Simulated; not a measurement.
# Ru2As4, RPBE: a self-consistent calculation at fixed positions

Program: an electronic-structure code (development build), plane waves with its own PAW datasets. The cell is strained, with displaced atoms. It was generated, and needn't be a real material.

## Input

Lengths are in Å, energies in eV and positions fractional. Keys for the starting density, mixing and convergence are left out.

```yaml
crystal:
  lattice:
    - [5.320713, -0.061184, 0.004176]
    - [-0.0697, 6.026101, -0.077283]
    - [0.002284, -0.037102, 2.900245]
  atoms:
    - { symbol: Ru, position: [0.003145, 0.012989, 0.997422] }
    - { symbol: Ru, position: [0.491305, 0.489051, 0.510033] }
    - { symbol: As, position: [0.174917, 0.361945, 0.995241] }
    - { symbol: As, position: [0.82815, 0.640828, 0.015954] }
    - { symbol: As, position: [0.686195, 0.128633, 0.489416] }
    - { symbol: As, position: [0.322381, 0.851796, 0.497415] }
kpoints:
  mp_grid: { grid: [4, 3, 6], shift: [0.5, 0.0, 0.0] }
magnetization:
  spin_polarized: false
scf:
  occupations: { method: cold, width: 0.0247 }
  lower_state_search: "off"
hamiltonian:
  pseudopotentials: { kind: paw }
  xc: rpbe
basis:
  ecutwfc: 420
```

## Result

- Free energy: -31220.8680 eV per cell, -5203.4780 eV per atom (its zero depends on the PAW datasets)
- Energy extrapolated to zero smearing: -31220.8680 eV per cell
- Valence electrons: 92
- k-points at the start of the run: 36
- Spin: not polarised

Electrons near each atom are the smooth valence density's integral over a sphere (radii in Å: Ru 1.40, As 1.40). The spheres may overlap, only waves up to 11 Å⁻¹ are summed, and the values aren't ionic charges.

| Atom | Electrons |
|---|---|
| Ru 1 | 15.84 |
| Ru 2 | 15.73 |
| As 3 | 14.67 |
| As 4 | 14.36 |
| As 5 | 14.52 |
| As 6 | 14.38 |

Long-wave Fourier components of the smooth valence density, as its integral over the cell times exp(-iG·r), in electrons:

| h k l | d, Å | Re | Im |
|---|---|---|---|
| 0 1 0 | 6.023 | 0.08 | -0.92 |
| 1 0 0 | 5.320 | 1.25 | -0.83 |
| 1 -1 0 | 4.034 | 10.4 | 2.58 |
| 1 1 0 | 3.942 | 10.7 | 1.04 |
| 0 2 0 | 3.012 | 12.2 | -0.62 |
| 0 0 1 | 2.900 | 0.00 | -0.75 |
| 2 0 0 | 2.660 | -5.52 | 1.49 |
| 1 -2 0 | 2.647 | -32.5 | 4.05 |
| 0 1 -1 | 2.639 | -7.15 | -0.28 |
| 1 2 0 | 2.595 | 31.5 | -1.82 |
| 0 1 1 | 2.587 | -5.91 | -1.27 |
| 1 0 1 | 2.547 | 33.6 | -0.39 |
| 1 0 -1 | 2.545 | 30.6 | 0.40 |
| 2 -1 0 | 2.454 | 19.9 | -0.49 |

This state isn't known to be the ground state.
